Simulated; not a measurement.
# FeO2, PBE: a self-consistent calculation at fixed positions

Program: an electronic-structure code (development build), plane waves with its own PAW datasets. The cell is a known structure type with other elements put in, at an estimated volume. It was generated, and needn't be a real material.

## Input

Lengths are in Å, energies in eV and positions fractional. Keys for the starting density, mixing and convergence are left out.

```yaml
crystal:
  lattice:
    - [0.0, 2.301245, 2.301245]
    - [2.301245, 0.0, 2.301245]
    - [2.301245, 2.301245, 0.0]
  atoms:
    - { symbol: Fe, position: [0.0, 0.0, 0.0] }
    - { symbol: O, position: [0.25, 0.25, 0.25] }
    - { symbol: O, position: [0.75, 0.75, 0.75] }
kpoints:
  mp_grid: { grid: [7, 7, 7], shift: [0.0, 0.0, 0.0] }
magnetization:
  spin_polarized: false
scf:
  occupations: { method: fermi_dirac }
  lower_state_search: "off"
hamiltonian:
  pseudopotentials: { kind: paw }
  xc: pbe
basis:
  ecutwfc: 420
```

## Result

- Free energy: -5612.9005 eV per cell, -1870.9668 eV per atom (its zero depends on the PAW datasets)
- Energy extrapolated to zero smearing: -5612.8873 eV per cell
- Valence electrons: 28
- k-points at the start of the run: 20
- Spin: not polarised

Electrons near each atom are the smooth valence density's integral over a sphere (radii in Å: Fe 1.40, O 0.95). The spheres may overlap, only waves up to 11 Å⁻¹ are summed, and the values aren't ionic charges.

| Atom | Electrons |
|---|---|
| Fe 1 | 16.70 |
| O 2 | 5.65 |
| O 3 | 5.65 |

Long-wave Fourier components of the smooth valence density, as the integral over the cell of the density times exp(-iG·r), in electrons:

| h k l | d, Å | Re | Im |
|---|---|---|---|
| 0 0 1 | 2.657 | 10.5 | 0.00 |
| 0 1 0 | 2.657 | 10.5 | 0.00 |
| 1 0 0 | 2.657 | 10.5 | 0.00 |
| 1 1 1 | 2.657 | 10.5 | 0.00 |
| 0 1 1 | 2.301 | 2.40 | 0.00 |
| 1 0 1 | 2.301 | 2.40 | 0.00 |
| 1 1 0 | 2.301 | 2.40 | 0.00 |
| 0 1 -1 | 1.627 | 10.9 | 0.00 |
| 1 0 -1 | 1.627 | 10.9 | 0.00 |
| 1 1 2 | 1.627 | 10.9 | 0.00 |
| 1 -1 0 | 1.627 | 10.9 | 0.00 |
| 1 2 1 | 1.627 | 10.9 | 0.00 |
| 2 1 1 | 1.627 | 10.9 | 0.00 |
| 0 1 2 | 1.388 | 5.19 | 0.00 |

This state isn't known to be the ground state. Spin polarisation was switched off, and a magnetic state may lie much lower.
